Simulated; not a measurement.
# O8Ga2P2, PBE: a self-consistent calculation at fixed positions

Program: an electronic-structure code (development build), plane waves with its own PAW datasets. The cell is a slab in vacuum. It was generated, and needn't be a real material.

## Input

Lengths are in Å, energies in eV and positions fractional. Keys for the starting density, mixing and convergence are left out.

```yaml
crystal:
  lattice:
    - [4.951497, 0.0, 0.0]
    - [0.289941, 6.727025, 0.0]
    - [0.0, 0.0, 16.701975]
  atoms:
    - { symbol: O, position: [0.178808, 0.814831, 0.065083] }
    - { symbol: O, position: [0.847855, 0.320755, 0.226733] }
    - { symbol: O, position: [0.230863, 0.18844, 0.050808] }
    - { symbol: O, position: [0.796391, 0.697216, 0.242208] }
    - { symbol: O, position: [0.28258, 0.043955, 0.183275] }
    - { symbol: O, position: [0.742682, 0.537477, 0.114601] }
    - { symbol: O, position: [0.624913, 0.968115, 0.081079] }
    - { symbol: O, position: [0.408002, 0.473505, 0.216416] }
    - { symbol: Ga, position: [0.822089, 0.758189, 0.054506] }
    - { symbol: Ga, position: [0.217055, 0.252652, 0.239917] }
    - { symbol: P, position: [0.332838, 0.996653, 0.091921] }
    - { symbol: P, position: [0.717526, 0.50643, 0.202409] }
kpoints:
  mp_grid: { grid: [4, 3, 1], shift: [0.0, 0.0, 0.0] }
magnetization:
  spin_polarized: false
scf:
  occupations: { method: fermi_dirac }
  lower_state_search: "off"
hamiltonian:
  pseudopotentials: { kind: paw }
  xc: pbe
basis:
  ecutwfc: 420
```

## Result

- Free energy: -13615.1331 eV per cell, -1134.5944 eV per atom (its zero depends on the PAW datasets)
- Energy extrapolated to zero smearing: -13615.0856 eV per cell
- Valence electrons: 84
- k-points at the start of the run: 7
- Spin: not polarised

Electrons near each atom are the smooth valence density's integral over a sphere (radii in Å: O 0.95, Ga 1.40, P 1.39). The spheres may overlap, only waves up to 11 Å⁻¹ are summed, and the values aren't ionic charges.

| Atom | Electrons |
|---|---|
| O 1 | 5.92 |
| O 2 | 6.02 |
| O 3 | 5.81 |
| O 4 | 5.83 |
| O 5 | 5.96 |
| O 6 | 5.97 |
| O 7 | 6.04 |
| O 8 | 5.86 |
| Ga 9 | 12.93 |
| Ga 10 | 12.95 |
| P 11 | 10.03 |
| P 12 | 10.56 |

Long-wave Fourier components of the smooth valence density, as its integral over the cell times exp(-iG·r), in electrons:

| h k l | d, Å | Re | Im |
|---|---|---|---|
| 0 0 1 | 16.702 | 43.9 | -58.5 |
| 0 0 2 | 8.351 | -12.6 | -43.0 |
| 0 1 0 | 6.727 | 0.35 | 0.36 |
| 0 1 1 | 6.240 | 0.73 | 15.8 |
| 0 1 -1 | 6.240 | 15.2 | 4.41 |
| 0 0 3 | 5.567 | -9.18 | -3.04 |
| 0 1 2 | 5.239 | 21.4 | 15.7 |
| 0 1 -2 | 5.239 | 9.53 | 24.6 |
| 1 0 0 | 4.947 | 2.77 | -0.23 |
| 1 0 1 | 4.743 | -0.48 | 1.93 |
| 1 0 -1 | 4.743 | 3.50 | 3.43 |
| 0 1 3 | 4.289 | 28.2 | -7.23 |
| 0 1 -3 | 4.289 | -15.6 | 24.2 |
| 1 0 2 | 4.256 | 4.02 | 7.12 |

This state isn't known to be the ground state.
